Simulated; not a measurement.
# Ag4Ca4, PBE: a self-consistent calculation at fixed positions

Program: an electronic-structure code (development build), plane waves with its own PAW datasets. The cell is strained, with displaced atoms. It was generated, and needn't be a real material.

## Input

Lengths are in Å, energies in eV and positions fractional. Keys for the starting density, mixing and convergence are left out.

```yaml
crystal:
  lattice:
    - [8.195364, 0.10074, 0.009934]
    - [1.977977, -5.776216, -0.026304]
    - [-0.005661, -0.023321, -4.685808]
  atoms:
    - { symbol: Ag, position: [0.216768, 0.132916, 0.002511] }
    - { symbol: Ag, position: [0.705384, 0.172371, 0.987099] }
    - { symbol: Ag, position: [0.276412, 0.847834, 0.504061] }
    - { symbol: Ag, position: [0.782652, 0.854, 0.485764] }
    - { symbol: Ca, position: [0.078115, 0.662014, 0.004025] }
    - { symbol: Ca, position: [0.583249, 0.66475, 0.003033] }
    - { symbol: Ca, position: [0.418298, 0.328157, 0.499931] }
    - { symbol: Ca, position: [0.919172, 0.337948, 0.487236] }
kpoints:
  mp_grid: { grid: [3, 3, 4], shift: [0.5, 0.0, 0.5] }
magnetization:
  spin_polarized: false
scf:
  occupations: { method: fermi_dirac }
  lower_state_search: "off"
hamiltonian:
  pseudopotentials: { kind: paw }
  xc: pbe
basis:
  ecutwfc: 420
```

## Result

- Free energy: -37631.6593 eV per cell, -4703.9574 eV per atom (its zero depends on the PAW datasets)
- Energy extrapolated to zero smearing: -37631.5809 eV per cell
- Valence electrons: 116
- k-points at the start of the run: 18
- Spin: not polarised

Electrons near each atom are the smooth valence density's integral over a sphere (radii in Å: Ag 1.40, Ca 1.40). The spheres may overlap, only waves up to 11 Å⁻¹ are summed, and the values aren't ionic charges.

| Atom | Electrons |
|---|---|
| Ag 1 | 18.03 |
| Ag 2 | 18.03 |
| Ag 3 | 18.03 |
| Ag 4 | 18.02 |
| Ca 5 | 8.37 |
| Ca 6 | 8.39 |
| Ca 7 | 8.37 |
| Ca 8 | 8.38 |

Long-wave Fourier components of the smooth valence density, as the integral over the cell of the density times exp(-iG·r), in electrons:

| h k l | d, Å | Re | Im |
|---|---|---|---|
| 1 0 0 | 7.786 | -0.39 | -0.22 |
| 0 1 0 | 5.800 | 22.6 | -0.41 |
| 1 1 0 | 5.556 | 2.25 | -1.06 |
| 0 0 1 | 4.686 | 0.03 | -0.91 |
| 1 -1 0 | 4.080 | -1.86 | -4.94 |
| 1 0 -1 | 4.024 | -2.04 | 1.33 |
| 1 0 1 | 4.005 | -0.95 | -1.15 |
| 2 0 0 | 3.893 | -39.4 | -3.09 |
| 2 1 0 | 3.834 | -38.4 | -2.25 |
| 0 1 1 | 3.663 | 0.49 | -23.9 |
| 0 1 -1 | 3.627 | -2.27 | -24.3 |
| 1 1 1 | 3.592 | 0.90 | -0.35 |
| 1 1 -1 | 3.572 | 1.36 | -4.52 |
| 1 -1 -1 | 3.092 | -1.72 | -1.50 |

This state isn't known to be the ground state.
